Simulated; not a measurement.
# H, PBE: a self-consistent calculation at fixed positions

Program: an electronic-structure code (development build), plane waves with its own PAW datasets. The system is an isolated atom, molecule or cluster in a periodic box.

## Input

Lengths are in Å, energies in eV and positions fractional. Keys for the starting density, mixing and convergence are left out.

```yaml
crystal:
  lattice:
    - [6.689854, 0.0, 0.0]
    - [0.0, 6.072253, 0.0]
    - [0.0, 0.0, 8.678185]
  atoms:
    - { symbol: H, position: [0.943926, 0.276056, 0.052227] }
kpoints:
  mp_grid: { grid: [1, 1, 1], shift: [0.0, 0.0, 0.0] }
magnetization:
  spin_polarized: false
scf:
  occupations: { method: fermi_dirac }
  lower_state_search: "off"
hamiltonian:
  pseudopotentials: { kind: paw }
  xc: pbe
basis:
  ecutwfc: 420
```

## Result

- Free energy: -12.6396 eV per cell, -12.6396 eV per atom (its zero depends on the PAW datasets)
- Energy extrapolated to zero smearing: -12.5703 eV per cell
- Valence electrons: 1
- k-points at the start of the run: 1
- Spin: not polarised

Electrons near each atom are the smooth valence density's integral over a sphere (radii in Å: H 0.66). The spheres may overlap, only waves up to 11 Å⁻¹ are summed, and the values aren't ionic charges.

| Atom | Electrons |
|---|---|
| H 1 | 0.41 |

Long-wave Fourier components of the smooth valence density, as its integral over the cell times exp(-iG·r), in electrons:

| h k l | d, Å | Re | Im |
|---|---|---|---|
| 0 0 1 | 8.678 | 0.87 | -0.29 |
| 1 0 0 | 6.690 | 0.81 | 0.30 |
| 0 1 0 | 6.072 | -0.14 | -0.82 |
| 1 0 1 | 5.298 | 0.80 | 0.02 |
| 1 0 -1 | 5.298 | 0.62 | 0.50 |
| 0 1 1 | 4.975 | -0.36 | -0.68 |
| 0 1 -1 | 4.975 | 0.13 | -0.76 |
| 1 1 0 | 4.496 | 0.14 | -0.72 |
| 1 -1 0 | 4.496 | -0.36 | 0.64 |
| 0 0 2 | 4.339 | 0.57 | -0.44 |
| 1 1 1 | 3.992 | -0.09 | -0.68 |
| 1 1 -1 | 3.992 | 0.34 | -0.59 |
| 1 -1 1 | 3.992 | -0.13 | 0.67 |
| 1 -1 -1 | 3.992 | -0.51 | 0.45 |

This state isn't known to be the ground state.
